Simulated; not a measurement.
# Li2Br4, revPBE0: a self-consistent calculation at fixed positions

Program: an electronic-structure code (development build), plane waves with its own PAW datasets. The cell is a known structure type with other elements put in, at an estimated volume. It was generated, and needn't be a real material.

## Input

Lengths are in Å, energies in eV and positions fractional. Keys for the starting density, mixing and convergence are left out.

```yaml
crystal:
  lattice:
    - [6.367837, 0.0, 0.0]
    - [0.0, 6.655974, 0.0]
    - [0.0, 0.0, 4.197202]
  atoms:
    - { symbol: Li, position: [0.0, 0.0, 0.0] }
    - { symbol: Li, position: [0.5, 0.5, 0.5] }
    - { symbol: Br, position: [0.2636, 0.3417, 0.0] }
    - { symbol: Br, position: [0.7364, 0.6583, 0.0] }
    - { symbol: Br, position: [0.7636, 0.1583, 0.5] }
    - { symbol: Br, position: [0.2364, 0.8417, 0.5] }
kpoints:
  mp_grid: { grid: [2, 2, 3], shift: [0, 0, 0] }
magnetization:
  spin_polarized: false
scf:
  occupations: { method: gaussian, width: 0.2826 }
hamiltonian:
  pseudopotentials: { kind: paw }
  xc: revpbe0
basis:
  ecutwfc: 420
```

## Result

The hybrid ran on the mesh above. Its free energy and density were then corrected to a 3×3×4 mesh, by adding the change that a revPBE run showed between the two meshes.

- Free energy: -11566.9949 eV per cell, -1927.8325 eV per atom (its zero depends on the PAW datasets)
- Valence electrons: 34
- k-points at the start of the run: 8
- Spin: not polarised

Electrons near each atom are the smooth valence density's integral over a sphere (radii in Å: Li 1.40, Br 1.40). The spheres may overlap, only waves up to 11 Å⁻¹ are summed, and the values aren't ionic charges.

| Atom | Electrons |
|---|---|
| Li 1 | 2.43 |
| Li 2 | 2.43 |
| Br 3 | 5.92 |
| Br 4 | 5.92 |
| Br 5 | 5.92 |
| Br 6 | 5.92 |

Long-wave Fourier components of the smooth valence density, as its integral over the cell times exp(-iG·r), in electrons:

| h k l | d, Å | Re | Im |
|---|---|---|---|
| 1 1 0 | 4.601 | 5.26 | 0.00 |
| 1 -1 0 | 4.601 | 5.26 | 0.00 |
| 0 1 1 | 3.550 | -4.10 | 0.00 |
| 0 1 -1 | 3.550 | -4.10 | 0.00 |
| 1 0 1 | 3.504 | 2.57 | 0.00 |
| 1 0 -1 | 3.504 | 2.57 | 0.00 |
| 0 2 0 | 3.328 | -1.71 | 0.00 |
| 2 0 0 | 3.184 | -8.83 | 0.00 |
| 1 1 1 | 3.101 | -9.92 | 0.00 |
| 1 1 -1 | 3.101 | -9.92 | 0.00 |
| 1 -1 1 | 3.101 | 9.92 | 0.00 |
| 1 -1 -1 | 3.101 | 9.92 | 0.00 |
| 1 2 0 | 2.950 | 10.0 | 0.00 |
| 1 -2 0 | 2.950 | -10.0 | 0.00 |

This state isn't known to be the ground state.
